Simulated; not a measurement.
# Au7K4Sn2, revPBE: a self-consistent calculation at fixed positions

Program: an electronic-structure code (development build), plane waves with its own PAW datasets. The cell is a known structure type with other elements put in, at an estimated volume. It was generated, and needn't be a real material.

## Input

Lengths are in Å, energies in eV and positions fractional. Keys for the starting density, mixing and convergence are left out.

```yaml
crystal:
  lattice:
    - [6.570817, 0.0, 0.0]
    - [-3.285409, 5.690496, 0.0]
    - [0.0, -3.793661, 9.535936]
  atoms:
    - { symbol: Au, position: [0.0, 0.0, 0.0] }
    - { symbol: K, position: [0.189, 0.378, 0.567] }
    - { symbol: K, position: [0.811, 0.622, 0.433] }
    - { symbol: Au, position: [0.77663, 0.98606, 0.76269] }
    - { symbol: Au, position: [0.77663, 0.55326, 0.76269] }
    - { symbol: Au, position: [0.20943, 0.98606, 0.76269] }
    - { symbol: Au, position: [0.22337, 0.01394, 0.23731] }
    - { symbol: Au, position: [0.79057, 0.01394, 0.23731] }
    - { symbol: Au, position: [0.22337, 0.44674, 0.23731] }
    - { symbol: Sn, position: [0.4551, 0.9102, 0.3653] }
    - { symbol: Sn, position: [0.5449, 0.0898, 0.6347] }
    - { symbol: K, position: [0.3144, 0.6288, 0.9432] }
    - { symbol: K, position: [0.6856, 0.3712, 0.0568] }
kpoints:
  mp_grid: { grid: [3, 4, 2], shift: [0.5, 0.5, 0.0] }
magnetization:
  spin_polarized: false
scf:
  occupations: { method: fermi_dirac }
  lower_state_search: "off"
hamiltonian:
  pseudopotentials: { kind: paw }
  xc: revpbe
basis:
  ecutwfc: 420
```

## Result

- Free energy: -110343.2372 eV per cell, -8487.9413 eV per atom (its zero depends on the PAW datasets)
- Energy extrapolated to zero smearing: -110343.1785 eV per cell
- Valence electrons: 197
- k-points at the start of the run: 12
- Spin: not polarised

Electrons near each atom are the smooth valence density's integral over a sphere (radii in Å: Au 1.40, K 1.40, Sn 1.40). The spheres may overlap, only waves up to 11 Å⁻¹ are summed, and the values aren't ionic charges.

| Atom | Electrons |
|---|---|
| Au 1 | 17.85 |
| K 2 | 7.82 |
| K 3 | 7.82 |
| Au 4 | 17.93 |
| Au 5 | 17.93 |
| Au 6 | 17.92 |
| Au 7 | 17.93 |
| Au 8 | 17.92 |
| Au 9 | 17.93 |
| Sn 10 | 12.73 |
| Sn 11 | 12.73 |
| K 12 | 7.83 |
| K 13 | 7.83 |

Long-wave Fourier components of the smooth valence density, as its integral over the cell times exp(-iG·r), in electrons:

| h k l | d, Å | Re | Im |
|---|---|---|---|
| 0 0 1 | 9.536 | 9.70 | 0.00 |
| 1 0 0 | 5.581 | 12.8 | 0.00 |
| 1 -1 0 | 5.581 | 12.8 | 0.00 |
| 0 1 -1 | 5.581 | 12.8 | 0.00 |
| 1 0 -1 | 5.287 | 49.4 | 0.00 |
| 1 -1 1 | 5.287 | 49.4 | 0.00 |
| 0 1 0 | 5.287 | 49.4 | 0.00 |
| 0 0 2 | 4.768 | -60.1 | 0.00 |
| 0 1 -2 | 4.453 | -4.84 | 0.00 |
| 1 0 1 | 4.453 | -4.82 | 0.00 |
| 1 -1 -1 | 4.453 | -4.83 | 0.00 |
| 1 0 -2 | 4.035 | -0.31 | 0.00 |
| 1 -1 2 | 4.035 | -0.31 | 0.00 |
| 0 1 1 | 4.035 | -0.31 | 0.00 |

This state isn't known to be the ground state.
